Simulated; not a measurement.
# Sb2Ni2, r2SCAN: a self-consistent calculation at fixed positions

Program: an electronic-structure code (development build), plane waves with its own PAW datasets. The cell is a known structure type with other elements put in, then strained and with its atoms displaced. It was generated, and needn't be a real material.

## Input

Lengths are in Å, energies in eV and positions fractional. Keys for the starting density, mixing and convergence are left out.

```yaml
crystal:
  lattice:
    - [3.605172, -0.025584, 0.004035]
    - [-1.824742, 3.095332, -0.015037]
    - [0.006283, -0.023404, 5.596092]
  atoms:
    - { symbol: Sb, position: [0.333715, 0.65648, 0.248031] }
    - { symbol: Sb, position: [0.676742, 0.3145, 0.739949] }
    - { symbol: Ni, position: [0.960344, 0.947476, 0.994092] }
    - { symbol: Ni, position: [0.022468, 0.015418, 0.499593] }
kpoints:
  mp_grid: { grid: [6, 6, 3], shift: [0.0, 0.0, 0.5] }
magnetization:
  spin_polarized: false
scf:
  occupations: { method: fermi_dirac }
  lower_state_search: "off"
hamiltonian:
  pseudopotentials: { kind: paw }
  xc: r2scan
basis:
  ecutwfc: 500
```

## Result

- Free energy: -24688.9158 eV per cell, -6172.2290 eV per atom (its zero depends on the PAW datasets)
- Energy extrapolated to zero smearing: -24688.8902 eV per cell
- Valence electrons: 66
- k-points at the start of the run: 56
- Spin: not polarised

Electrons near each atom are the smooth valence density's integral over a sphere (radii in Å: Sb 1.40, Ni 1.38). The spheres may overlap, only waves up to 11 Å⁻¹ are summed, and the values aren't ionic charges.

| Atom | Electrons |
|---|---|
| Sb 1 | 13.44 |
| Sb 2 | 13.47 |
| Ni 3 | 18.16 |
| Ni 4 | 18.24 |

Long-wave Fourier components of the smooth valence density, as its integral over the cell times exp(-iG·r), in electrons:

| h k l | d, Å | Re | Im |
|---|---|---|---|
| 0 0 1 | 5.596 | -0.65 | 0.55 |
| 1 -1 0 | 3.131 | 17.8 | -0.49 |
| 1 0 0 | 3.093 | 18.6 | 1.77 |
| 0 1 0 | 3.082 | 18.3 | 2.36 |
| 0 0 2 | 2.798 | 9.79 | -0.22 |
| 1 -1 1 | 2.740 | 13.9 | -1.23 |
| 1 -1 -1 | 2.725 | -13.3 | 1.23 |
| 1 0 -1 | 2.709 | 14.3 | 3.61 |
| 0 1 -1 | 2.709 | -14.6 | 4.33 |
| 1 0 1 | 2.704 | -14.5 | 5.43 |
| 0 1 1 | 2.690 | 13.4 | 7.76 |
| 1 -1 2 | 2.093 | 28.0 | -0.79 |
| 0 1 -2 | 2.080 | 27.6 | 1.76 |
| 1 -1 -2 | 2.080 | 28.6 | -3.63 |

This state isn't known to be the ground state.
